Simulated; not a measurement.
# Cd4As6I2, r2SCAN: a self-consistent calculation at fixed positions

Program: an electronic-structure code (development build), plane waves with its own PAW datasets. The cell is strained, with displaced atoms. It was generated, and needn't be a real material.

## Input

Lengths are in Å, energies in eV and positions fractional. Keys for the starting density, mixing and convergence are left out.

```yaml
crystal:
  lattice:
    - [4.160405, 4.778032, -0.032682]
    - [4.172731, -4.78887, -0.111029]
    - [1.584812, -0.065708, -7.74713]
  atoms:
    - { symbol: Cd, position: [0.388052, 0.114071, 0.702791] }
    - { symbol: Cd, position: [0.863304, 0.614329, 0.79883] }
    - { symbol: Cd, position: [0.600127, 0.917218, 0.267091] }
    - { symbol: Cd, position: [0.097876, 0.387131, 0.195179] }
    - { symbol: As, position: [0.167144, 0.093199, 0.036402] }
    - { symbol: As, position: [0.910456, 0.82677, 0.478406] }
    - { symbol: As, position: [0.845909, 0.945818, 0.969065] }
    - { symbol: As, position: [0.065857, 0.139777, 0.510969] }
    - { symbol: As, position: [0.818086, 0.217725, 0.754623] }
    - { symbol: As, position: [0.2124, 0.785166, 0.267924] }
    - { symbol: I, position: [0.340322, 0.651601, 0.748141] }
    - { symbol: I, position: [0.648437, 0.369752, 0.25402] }
kpoints:
  mp_grid: { grid: [3, 3, 3], shift: [0.5, 0.5, 0.5] }
magnetization:
  spin_polarized: false
scf:
  occupations: { method: fermi_dirac }
  lower_state_search: "off"
hamiltonian:
  pseudopotentials: { kind: paw }
  xc: r2scan
basis:
  ecutwfc: 500
```

## Result

- Free energy: -77318.3021 eV per cell, -6443.1918 eV per atom (its zero depends on the PAW datasets)
- Energy extrapolated to zero smearing: -77318.3016 eV per cell
- Valence electrons: 204
- k-points at the start of the run: 14
- Spin: not polarised

Electrons near each atom are the smooth valence density's integral over a sphere (radii in Å: Cd 1.40, As 1.40, I 1.40). The spheres may overlap, only waves up to 11 Å⁻¹ are summed, and the values aren't ionic charges.

| Atom | Electrons |
|---|---|
| Cd 1 | 18.67 |
| Cd 2 | 18.76 |
| Cd 3 | 18.81 |
| Cd 4 | 18.82 |
| As 5 | 14.27 |
| As 6 | 14.37 |
| As 7 | 14.40 |
| As 8 | 14.36 |
| As 9 | 14.25 |
| As 10 | 14.15 |
| I 11 | 15.13 |
| I 12 | 15.15 |

Long-wave Fourier components of the smooth valence density, as the integral over the cell of the density times exp(-iG·r), in electrons:

| h k l | d, Å | Re | Im |
|---|---|---|---|
| 0 0 1 | 7.718 | 2.25 | -1.76 |
| 1 0 0 | 6.200 | 28.1 | 1.90 |
| 0 1 0 | 6.194 | 27.6 | -2.92 |
| 0 1 1 | 5.309 | -4.19 | -5.36 |
| 1 0 1 | 5.247 | -1.00 | 3.43 |
| 1 -1 0 | 4.783 | 1.18 | 0.39 |
| 1 0 -1 | 4.505 | 9.60 | 0.99 |
| 0 1 -1 | 4.463 | -6.48 | -2.03 |
| 1 -1 -1 | 4.096 | -19.0 | 1.47 |
| 1 1 0 | 4.068 | -10.0 | -4.99 |
| 1 -1 1 | 4.036 | 19.2 | 11.8 |
| 1 1 1 | 3.972 | -4.72 | -0.66 |
| 0 0 2 | 3.859 | -55.9 | -1.91 |
| 0 1 2 | 3.570 | 8.07 | -3.45 |

This state isn't known to be the ground state.
